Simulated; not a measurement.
# Ge4S4, PBEsol: a self-consistent calculation at fixed positions

Program: an electronic-structure code (development build), plane waves with its own PAW datasets. The cell matches entry 2107064 of the Crystallography Open Database, at 1.028 times its volume per atom.

## Input

Lengths are in Å, energies in eV and positions fractional. Keys for the starting density, mixing and convergence are left out.

```yaml
crystal:
  lattice:
    - [10.56714584, 0.0, 0.0]
    - [0.0, 3.674783, 0.0]
    - [0.0, 0.0, 4.33686969]
  atoms:
    - { symbol: Ge, position: [0.622, 0.25, 0.373] }
    - { symbol: Ge, position: [0.878, 0.75, 0.873] }
    - { symbol: Ge, position: [0.122, 0.25, 0.127] }
    - { symbol: Ge, position: [0.378, 0.75, 0.627] }
    - { symbol: S, position: [0.8491, 0.25, 0.5011] }
    - { symbol: S, position: [0.6509, 0.75, 0.0011] }
    - { symbol: S, position: [0.3491, 0.25, 0.9989] }
    - { symbol: S, position: [0.1509, 0.75, 0.4989] }
kpoints:
  mp_grid: { grid: [2, 5, 4], shift: [0.0, 0.5, 0.5] }
magnetization:
  spin_polarized: false
scf:
  occupations: { method: fermi_dirac }
  lower_state_search: "off"
hamiltonian:
  pseudopotentials: { kind: paw }
  xc: pbesol
basis:
  ecutwfc: 420
```

## Result

- Free energy: -20555.9061 eV per cell, -2569.4883 eV per atom (its zero depends on the PAW datasets)
- Energy extrapolated to zero smearing: -20555.9056 eV per cell
- Valence electrons: 80
- k-points at the start of the run: 12
- Spin: not polarised

Electrons near each atom are the smooth valence density's integral over a sphere (radii in Å: Ge 1.40, S 1.32). The spheres may overlap, only waves up to 11 Å⁻¹ are summed, and the values aren't ionic charges.

| Atom | Electrons |
|---|---|
| Ge 1 | 12.68 |
| Ge 2 | 12.68 |
| Ge 3 | 12.68 |
| Ge 4 | 12.68 |
| S 5 | 5.30 |
| S 6 | 5.30 |
| S 7 | 5.30 |
| S 8 | 5.30 |

Long-wave Fourier components of the smooth valence density, as its integral over the cell times exp(-iG·r), in electrons:

| h k l | d, Å | Re | Im |
|---|---|---|---|
| 2 0 0 | 5.284 | -3.93 | 0.00 |
| 1 0 1 | 4.012 | 13.4 | 0.00 |
| 1 0 -1 | 4.012 | 13.4 | 0.00 |
| 2 0 1 | 3.352 | -29.1 | 0.00 |
| 2 0 -1 | 3.352 | 29.1 | 0.00 |
| 2 1 0 | 3.017 | -28.5 | 0.00 |
| 2 -1 0 | 3.017 | 28.5 | 0.00 |
| 0 1 1 | 2.804 | -26.2 | 0.00 |
| 0 1 -1 | 2.804 | 26.2 | 0.00 |
| 3 0 1 | 2.734 | -8.40 | 0.00 |
| 3 0 -1 | 2.734 | -8.40 | 0.00 |
| 1 1 1 | 2.710 | -24.6 | 0.00 |
| 1 1 -1 | 2.710 | -24.6 | 0.00 |
| 1 -1 1 | 2.710 | 24.6 | 0.00 |

This state isn't known to be the ground state.
